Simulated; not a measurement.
# Pb2Pd2O4, PBE: a self-consistent calculation at fixed positions

Program: an electronic-structure code (development build), plane waves with its own PAW datasets. The cell matches entry 2002191 of the Crystallography Open Database, at 1.025 times its volume per atom.

## Input

Lengths are in Å, energies in eV and positions fractional. Keys for the starting density, mixing and convergence are left out.

```yaml
crystal:
  lattice:
    - [0.0, 0.0, 4.697879]
    - [4.768448, -2.753703, 2.34894]
    - [4.768448, 2.753703, -2.34894]
  atoms:
    - { symbol: Pb, position: [0.0247, 0.75, 0.25] }
    - { symbol: Pb, position: [0.9753, 0.25, 0.75] }
    - { symbol: Pd, position: [0.5, 0.0, 0.5] }
    - { symbol: Pd, position: [0.5, 0.5, 0.0] }
    - { symbol: O, position: [0.0, 0.354, 0.354] }
    - { symbol: O, position: [0.5, 0.146, 0.146] }
    - { symbol: O, position: [0.0, 0.646, 0.646] }
    - { symbol: O, position: [0.5, 0.854, 0.854] }
kpoints:
  mp_grid: { grid: [5, 4, 4], shift: [0.0, 0.5, 0.5] }
magnetization:
  spin_polarized: false
scf:
  occupations: { method: fermi_dirac }
  lower_state_search: "off"
hamiltonian:
  pseudopotentials: { kind: paw }
  xc: pbe
basis:
  ecutwfc: 420
```

## Result

- Free energy: -40024.6937 eV per cell, -5003.0867 eV per atom (its zero depends on the PAW datasets)
- Energy extrapolated to zero smearing: -40024.6822 eV per cell
- Valence electrons: 88
- k-points at the start of the run: 26
- Spin: not polarised

Electrons near each atom are the smooth valence density's integral over a sphere (radii in Å: Pb 1.40, Pd 1.40, O 0.95). The spheres may overlap, only waves up to 11 Å⁻¹ are summed, and the values aren't ionic charges.

| Atom | Electrons |
|---|---|
| Pb 1 | 11.97 |
| Pb 2 | 11.97 |
| Pd 3 | 17.43 |
| Pd 4 | 17.43 |
| O 5 | 5.62 |
| O 6 | 5.62 |
| O 7 | 5.62 |
| O 8 | 5.62 |

Long-wave Fourier components of the smooth valence density, as the integral over the cell of the density times exp(-iG·r), in electrons:

| h k l | d, Å | Re | Im |
|---|---|---|---|
| 0 1 1 | 4.768 | -14.4 | 0.00 |
| 1 0 -1 | 4.214 | -9.43 | 0.00 |
| 1 1 0 | 4.214 | -9.43 | 0.00 |
| 1 0 0 | 3.574 | -8.80 | 0.00 |
| 1 1 -1 | 3.574 | 8.80 | 0.00 |
| 1 0 -2 | 2.860 | -36.3 | 0.00 |
| 1 1 1 | 2.860 | 36.3 | 0.00 |
| 1 2 0 | 2.860 | -36.3 | 0.00 |
| 1 -1 -1 | 2.860 | 36.3 | 0.00 |
| 0 1 -1 | 2.754 | -18.6 | 0.00 |
| 1 2 1 | 2.633 | 16.8 | 0.00 |
| 1 -1 -2 | 2.633 | 16.8 | 0.00 |
| 0 0 2 | 2.385 | 3.56 | 0.00 |
| 0 2 0 | 2.385 | 3.56 | 0.00 |

This state isn't known to be the ground state.
